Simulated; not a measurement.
# C12As16, BLYP: a self-consistent calculation at fixed positions

Program: an electronic-structure code (development build), plane waves with its own PAW datasets. The cell is a slab in vacuum. It was generated, and needn't be a real material.

## Input

Lengths are in Å, energies in eV and positions fractional. Keys for the starting density, mixing and convergence are left out.

```yaml
crystal:
  lattice:
    - [9.185745, 0.0, 0.0]
    - [-0.511426, 3.200984, 0.0]
    - [0.0, 0.0, 30.532935]
  atoms:
    - { symbol: C, position: [0.646884, 0.037265, 0.239349] }
    - { symbol: C, position: [0.638543, 0.539486, 0.535025] }
    - { symbol: C, position: [0.310073, 0.390446, 0.051032] }
    - { symbol: C, position: [0.291962, 0.83892, 0.346216] }
    - { symbol: As, position: [0.781961, 0.650231, 0.206702] }
    - { symbol: As, position: [0.756743, 0.095058, 0.497133] }
    - { symbol: As, position: [0.200517, 0.840305, 0.088469] }
    - { symbol: As, position: [0.17169, 0.327331, 0.381737] }
    - { symbol: As, position: [0.10359, 0.300846, 0.184347] }
    - { symbol: As, position: [0.071473, 0.756629, 0.474281] }
    - { symbol: As, position: [0.865665, 0.163876, 0.11683] }
    - { symbol: As, position: [0.849086, 0.627921, 0.40616] }
    - { symbol: As, position: [0.364304, 0.409247, 0.175185] }
    - { symbol: As, position: [0.355821, 0.877041, 0.468772] }
    - { symbol: As, position: [0.904578, 0.211787, 0.034614] }
    - { symbol: As, position: [0.872313, 0.637132, 0.330623] }
    - { symbol: As, position: [0.612993, 0.07734, 0.122354] }
    - { symbol: As, position: [0.580304, 0.518021, 0.419074] }
    - { symbol: As, position: [0.064678, 0.267885, 0.260767] }
    - { symbol: As, position: [0.048828, 0.722542, 0.553799] }
    - { symbol: C, position: [0.419592, 0.912848, 0.222404] }
    - { symbol: C, position: [0.39392, 0.390168, 0.517373] }
    - { symbol: C, position: [0.735557, 0.615238, 0.017456] }
    - { symbol: C, position: [0.716464, 0.07352, 0.310485] }
    - { symbol: C, position: [0.566116, 0.527188, 0.070381] }
    - { symbol: C, position: [0.547952, 0.016865, 0.364753] }
    - { symbol: C, position: [0.241073, 0.806495, 0.275112] }
    - { symbol: C, position: [0.204678, 0.304302, 0.569655] }
kpoints:
  mp_grid: { grid: [2, 6, 1], shift: [0.0, 0.0, 0.0] }
magnetization:
  spin_polarized: false
scf:
  occupations: { method: gaussian, width: 0.0638 }
  lower_state_search: "off"
hamiltonian:
  pseudopotentials: { kind: paw }
  xc: blyp
basis:
  ecutwfc: 420
```

## Result

- Free energy: -80837.1455 eV per cell, -2887.0409 eV per atom (its zero depends on the PAW datasets)
- Energy extrapolated to zero smearing: -80837.1272 eV per cell
- Valence electrons: 288
- k-points at the start of the run: 8
- Spin: not polarised

Electrons near each atom are the smooth valence density's integral over a sphere (radii in Å: C 1.06, As 1.40). The spheres may overlap, only waves up to 11 Å⁻¹ are summed, and the values aren't ionic charges.

| Atom | Electrons |
|---|---|
| C 1 | 3.23 |
| C 2 | 3.16 |
| C 3 | 3.19 |
| C 4 | 3.22 |
| As 5 | 13.80 |
| As 6 | 13.78 |
| As 7 | 13.79 |
| As 8 | 13.80 |
| As 9 | 14.04 |
| As 10 | 13.87 |
| As 11 | 14.00 |
| As 12 | 14.04 |
| As 13 | 14.02 |
| As 14 | 13.94 |
| As 15 | 13.83 |
| As 16 | 14.06 |
| As 17 | 14.02 |
| As 18 | 13.90 |
| As 19 | 13.96 |
| As 20 | 13.98 |
| C 21 | 3.25 |
| C 22 | 3.22 |
| C 23 | 3.14 |
| C 24 | 3.22 |
| C 25 | 3.16 |
| C 26 | 3.14 |
| C 27 | 3.17 |
| C 28 | 3.20 |

Long-wave Fourier components of the smooth valence density, as its integral over the cell times exp(-iG·r), in electrons:

| h k l | d, Å | Re | Im |
|---|---|---|---|
| 0 0 1 | 30.533 | -43.4 | -149 |
| 0 0 2 | 15.267 | 39.8 | -24.3 |
| 0 0 3 | 10.178 | -55.9 | -48.3 |
| 1 0 0 | 9.071 | 42.7 | 9.25 |
| 1 0 1 | 8.695 | 0.56 | -10.6 |
| 1 0 -1 | 8.695 | -13.6 | 25.1 |
| 1 0 2 | 7.798 | -5.65 | 2.65 |
| 1 0 -2 | 7.798 | 8.13 | 7.73 |
| 0 0 4 | 7.633 | 1.32 | 5.40 |
| 1 0 3 | 6.772 | 25.6 | 26.5 |
| 1 0 -3 | 6.772 | 0.92 | -3.57 |
| 0 0 5 | 6.107 | -1.30 | -2.04 |
| 1 0 4 | 5.840 | 16.1 | -29.8 |
| 1 0 -4 | 5.840 | 9.37 | 26.7 |

This state isn't known to be the ground state.
